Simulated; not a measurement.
# OAg, r2SCAN: a self-consistent calculation at fixed positions

Program: an electronic-structure code (development build), plane waves with its own PAW datasets. The system is an isolated atom, molecule or cluster in a periodic box.

## Input

Lengths are in Å, energies in eV and positions fractional. Keys for the starting density, mixing and convergence are left out.

```yaml
crystal:
  lattice:
    - [12.531261, 0.0, 0.0]
    - [0.0, 12.118491, 0.0]
    - [0.0, 0.0, 9.407671]
  atoms:
    - { symbol: O, position: [0.699906, 0.462752, 0.151605] }
    - { symbol: Ag, position: [0.884434, 0.430956, 0.138006] }
kpoints:
  mp_grid: { grid: [1, 1, 1], shift: [0.0, 0.0, 0.0] }
magnetization:
  spin_polarized: false
scf:
  occupations: { method: fermi_dirac }
  lower_state_search: "off"
hamiltonian:
  pseudopotentials: { kind: paw }
  xc: r2scan
basis:
  ecutwfc: 500
```

## Result

- Free energy: -8165.0432 eV per cell, -4082.5216 eV per atom (its zero depends on the PAW datasets)
- Energy extrapolated to zero smearing: -8164.9295 eV per cell
- Valence electrons: 25
- k-points at the start of the run: 1
- Spin: not polarised

Electrons near each atom are the smooth valence density's integral over a sphere (radii in Å: O 0.95, Ag 1.40). The spheres may overlap, only waves up to 11 Å⁻¹ are summed, and the values aren't ionic charges.

| Atom | Electrons |
|---|---|
| O 1 | 5.23 |
| Ag 2 | 17.74 |

Long-wave Fourier components of the smooth valence density, as its integral over the cell times exp(-iG·r), in electrons:

| h k l | d, Å | Re | Im |
|---|---|---|---|
| 1 0 0 | 12.531 | 11.6 | 18.1 |
| 0 1 0 | 12.118 | -22.5 | -9.04 |
| 0 0 1 | 9.408 | 15.1 | -18.6 |
| 1 1 0 | 8.711 | -3.82 | -21.4 |
| 1 -1 0 | 8.711 | -16.4 | -11.3 |
| 1 0 1 | 7.524 | 20.8 | 2.44 |
| 1 0 -1 | 7.524 | -6.19 | 19.2 |
| 0 1 1 | 7.431 | -20.2 | 11.2 |
| 0 1 -1 | 7.431 | -6.87 | -22.3 |
| 1 1 1 | 6.392 | -18.5 | -10.3 |
| 1 1 -1 | 6.392 | 13.4 | -15.6 |
| 1 -1 1 | 6.392 | -18.7 | 5.40 |
| 1 -1 -1 | 6.392 | -1.68 | -18.6 |
| 2 0 0 | 6.266 | -2.83 | 13.4 |

This state isn't known to be the ground state.
